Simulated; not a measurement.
# Zr2PdZn2Ni2Cu4, a composed functional +U: a self-consistent calculation at fixed positions

Program: an electronic-structure code (development build), plane waves with its own PAW datasets. The cell is a stack of two films. It was generated, and needn't be a real material.

## Input

Lengths are in Å, energies in eV and positions fractional. Keys for the starting density, mixing and convergence are left out.

```yaml
crystal:
  lattice:
    - [3.598098, 0.051359, 0.052065]
    - [0.051359, 3.537775, -0.011441]
    - [0.204146, -0.044858, 13.58526]
  atoms:
    - { symbol: Zr, position: [0.166673, 0.450382, 0.04897] }
    - { symbol: Zr, position: [0.611356, 0.941929, 0.184275] }
    - { symbol: Pd, position: [0.095259, 0.458692, 0.309805], spin: 1.0 }
    - { symbol: Zn, position: [0.109314, 0.730339, 0.443088] }
    - { symbol: Zn, position: [0.026544, 0.647911, 0.760469] }
    - { symbol: Ni, position: [0.0521, 0.255742, 0.620251], spin: 2.0 }
    - { symbol: Ni, position: [0.016936, 0.197661, 0.902094], spin: 2.0 }
    - { symbol: Cu, position: [0.653445, 0.149209, 0.466884], spin: 1.0 }
    - { symbol: Cu, position: [0.530718, 0.285667, 0.763052], spin: 1.0 }
    - { symbol: Cu, position: [0.511964, 0.719274, 0.62653], spin: 1.0 }
    - { symbol: Cu, position: [0.594663, 0.684601, 0.902049], spin: 1.0 }
kpoints:
  mp_grid: { grid: [5, 5, 2], shift: [0.0, 0.0, 0.0] }
magnetization:
  spin_polarized: true
scf:
  occupations: { method: fermi_dirac }
hamiltonian:
  pseudopotentials: { kind: paw }
  xc: { exchange: r2scan, correlation: pbe }
  hubbard:
    projectors: atomic
    sites:
      - { species: Cu, l: d, u: 7.34, j: 0.81 }
      - { species: Pd, l: d, u: 3.85, j: 0.81 }
basis:
  ecutwfc: 500
```

## Result

- Free energy: -60231.6361 eV per cell, -5475.6033 eV per atom (its zero depends on the PAW datasets)
- Energy extrapolated to zero smearing: -60231.5620 eV per cell
- Valence electrons: 178
- k-points at the start of the run: 26
- Spin: collinear, with every site's spin moment under 0.01 μB

Electrons near each atom are the smooth valence density's integral over a sphere (radii in Å: Zr 1.40, Pd 1.40, Zn 1.40, Ni 1.38, Cu 1.40). The spheres may overlap, only waves up to 11 Å⁻¹ are summed, and the values aren't ionic charges.

| Atom | Electrons |
|---|---|
| Zr 1 | 10.08 |
| Zr 2 | 9.81 |
| Pd 3 | 17.56 |
| Zn 4 | 11.87 |
| Zn 5 | 11.76 |
| Ni 6 | 17.58 |
| Ni 7 | 17.89 |
| Cu 8 | 18.55 |
| Cu 9 | 18.96 |
| Cu 10 | 18.69 |
| Cu 11 | 18.83 |

Long-wave Fourier components of the smooth valence density, as its integral over the cell times exp(-iG·r), in electrons:

| h k l | d, Å | Re | Im |
|---|---|---|---|
| 0 0 1 | 13.581 | -14.1 | 38.5 |
| 0 0 2 | 6.790 | -2.18 | 14.7 |
| 0 0 3 | 4.527 | -0.50 | 12.5 |
| 1 0 0 | 3.596 | 0.93 | 3.14 |
| 0 1 0 | 3.537 | -18.9 | -13.3 |
| 1 0 1 | 3.502 | -6.45 | -13.6 |
| 1 0 -1 | 3.451 | 7.97 | 14.1 |
| 0 1 -1 | 3.429 | -12.1 | 9.38 |
| 0 1 1 | 3.417 | -0.66 | -2.41 |
| 0 0 4 | 3.395 | -15.6 | 18.2 |
| 1 0 2 | 3.217 | -3.79 | 17.2 |
| 0 1 -2 | 3.146 | 11.6 | 6.47 |
| 1 0 -2 | 3.139 | 10.2 | -5.61 |
| 0 1 2 | 3.127 | 18.9 | -3.95 |

This state isn't known to be the ground state.
